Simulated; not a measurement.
# Hg2Cs4S4, PBE: a self-consistent calculation at fixed positions

Program: an electronic-structure code (development build), plane waves with its own PAW datasets. The cell is a known structure type with other elements put in, at an estimated volume. It was generated, and needn't be a real material.

## Input

Lengths are in Å, energies in eV and positions fractional. Keys for the starting density, mixing and convergence are left out.

```yaml
crystal:
  lattice:
    - [8.137318, 0.0, 0.0]
    - [0.0, 10.270147, 0.0]
    - [0.0, 0.0, 4.683812]
  atoms:
    - { symbol: Hg, position: [0.5, 0.5, 0.0] }
    - { symbol: Hg, position: [0.0, 0.0, 0.0] }
    - { symbol: Cs, position: [0.39222, 0.83311, 0.5] }
    - { symbol: Cs, position: [0.60778, 0.16689, 0.5] }
    - { symbol: Cs, position: [0.89222, 0.66689, 0.5] }
    - { symbol: Cs, position: [0.10778, 0.33311, 0.5] }
    - { symbol: S, position: [0.23025, 0.59445, 0.0] }
    - { symbol: S, position: [0.76975, 0.40555, 0.0] }
    - { symbol: S, position: [0.73025, 0.90555, 0.0] }
    - { symbol: S, position: [0.26975, 0.09445, 0.0] }
kpoints:
  mp_grid: { grid: [3, 2, 4], shift: [0.5, 0.5, 0.0] }
magnetization:
  spin_polarized: false
scf:
  occupations: { method: fermi_dirac }
  lower_state_search: "off"
hamiltonian:
  pseudopotentials: { kind: paw }
  xc: pbe
basis:
  ecutwfc: 420
```

## Result

- Free energy: -53926.8923 eV per cell, -5392.6892 eV per atom (its zero depends on the PAW datasets)
- Energy extrapolated to zero smearing: -53926.8923 eV per cell
- Valence electrons: 100
- k-points at the start of the run: 6
- Spin: not polarised

Electrons near each atom are the smooth valence density's integral over a sphere (radii in Å: Hg 1.40, Cs 1.40, S 1.32). The spheres may overlap, only waves up to 11 Å⁻¹ are summed, and the values aren't ionic charges.

| Atom | Electrons |
|---|---|
| Hg 1 | 18.62 |
| Hg 2 | 18.62 |
| Cs 3 | 6.69 |
| Cs 4 | 6.69 |
| Cs 5 | 6.69 |
| Cs 6 | 6.69 |
| S 7 | 5.24 |
| S 8 | 5.24 |
| S 9 | 5.24 |
| S 10 | 5.24 |

Long-wave Fourier components of the smooth valence density, as its integral over the cell times exp(-iG·r), in electrons:

| h k l | d, Å | Re | Im |
|---|---|---|---|
| 1 1 0 | 6.378 | 22.7 | 0.00 |
| 1 -1 0 | 6.378 | 22.7 | 0.00 |
| 0 2 0 | 5.135 | 28.7 | 0.00 |
| 0 0 1 | 4.684 | 28.3 | 0.00 |
| 1 2 0 | 4.343 | -4.64 | 0.00 |
| 1 -2 0 | 4.343 | 4.64 | 0.00 |
| 2 0 0 | 4.069 | 18.5 | 0.00 |
| 2 1 0 | 3.783 | -13.1 | 0.00 |
| 2 -1 0 | 3.783 | 13.1 | 0.00 |
| 1 1 1 | 3.775 | 34.5 | 0.00 |
| 1 1 -1 | 3.775 | 34.5 | 0.00 |
| 1 -1 1 | 3.775 | 34.5 | 0.00 |
| 1 -1 -1 | 3.775 | 34.5 | 0.00 |
| 0 2 1 | 3.461 | 40.3 | 0.00 |

This state isn't known to be the ground state.
